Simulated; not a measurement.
# Tb2Cl2O4H4EuTl, r2SCAN: a self-consistent calculation at fixed positions

Program: an electronic-structure code (development build), plane waves with its own PAW datasets. The cell is a stack of two films. It was generated, and needn't be a real material.

## Input

Lengths are in Å, energies in eV and positions fractional. Keys for the starting density, mixing and convergence are left out.

```yaml
crystal:
  lattice:
    - [3.777702, 0.016433, -0.012249]
    - [-0.02518, -5.781167, 0.014955]
    - [-0.030837, -0.024571, 9.589912]
  atoms:
    - { symbol: Tb, position: [0.878984, 0.237653, 0.325623] }
    - { symbol: Tb, position: [0.367436, 0.737316, 0.159929] }
    - { symbol: Cl, position: [0.390268, 0.067387, 0.531535] }
    - { symbol: Cl, position: [0.887428, 0.522484, 0.606557] }
    - { symbol: O, position: [0.376441, 0.11692, 0.1862] }
    - { symbol: O, position: [0.874623, 0.854741, 0.290902] }
    - { symbol: H, position: [0.370565, 0.179217, 0.090988] }
    - { symbol: H, position: [0.891773, 0.78627, 0.391214] }
    - { symbol: O, position: [0.389827, 0.486989, 0.338559] }
    - { symbol: O, position: [0.904545, 0.472959, 0.133016] }
    - { symbol: H, position: [0.378459, 0.56833, 0.433187] }
    - { symbol: H, position: [0.881951, 0.408929, 0.042673] }
    - { symbol: Eu, position: [0.659507, 0.872539, 0.82664] }
    - { symbol: Tl, position: [0.160778, 0.357389, 0.823784] }
kpoints:
  mp_grid: { grid: [5, 3, 2], shift: [0.5, 0.5, 0.0] }
magnetization:
  spin_polarized: false
scf:
  occupations: { method: fermi_dirac, width: 0.0715 }
  lower_state_search: standard
hamiltonian:
  pseudopotentials: { kind: paw }
  xc: r2scan
basis:
  ecutwfc: 500
```

## Result

- Free energy: -44653.0226 eV per cell, -3189.5016 eV per atom (its zero depends on the PAW datasets)
- Energy extrapolated to zero smearing: -44652.9088 eV per cell
- Valence electrons: 110
- k-points at the start of the run: 16
- Spin: not polarised

Electrons near each atom are the smooth valence density's integral over a sphere (radii in Å: Tb 1.40, Cl 1.28, O 0.95, H 0.66, Eu 1.40, Tl 1.40). The spheres may overlap, only waves up to 11 Å⁻¹ are summed, and the values aren't ionic charges.

| Atom | Electrons |
|---|---|
| Tb 1 | 16.84 |
| Tb 2 | 16.93 |
| Cl 3 | 6.26 |
| Cl 4 | 6.28 |
| O 5 | 5.92 |
| O 6 | 5.88 |
| H 7 | 1.03 |
| H 8 | 0.88 |
| O 9 | 5.89 |
| O 10 | 5.93 |
| H 11 | 0.92 |
| H 12 | 1.13 |
| Eu 13 | 14.69 |
| Tl 14 | 11.35 |

Long-wave Fourier components of the smooth valence density, as its integral over the cell times exp(-iG·r), in electrons:

| h k l | d, Å | Re | Im |
|---|---|---|---|
| 0 0 1 | 9.590 | 4.26 | -22.8 |
| 0 1 0 | 5.781 | -1.84 | -0.68 |
| 0 1 1 | 4.962 | -2.56 | 14.9 |
| 0 1 -1 | 4.940 | 1.91 | 10.9 |
| 0 0 2 | 4.795 | -32.2 | 8.52 |
| 1 0 0 | 3.777 | -0.65 | 1.14 |
| 0 1 2 | 3.700 | 12.9 | 4.61 |
| 0 1 -2 | 3.681 | -16.9 | -7.06 |
| 1 0 -1 | 3.522 | -2.54 | -5.36 |
| 1 0 1 | 3.507 | -10.1 | -7.13 |
| 0 0 3 | 3.197 | -19.1 | 3.54 |
| 1 -1 0 | 3.175 | -11.1 | 23.6 |
| 1 1 0 | 3.150 | -11.0 | -10.9 |
| 1 -1 -1 | 3.021 | -1.53 | -3.10 |

This state isn't known to be the ground state.
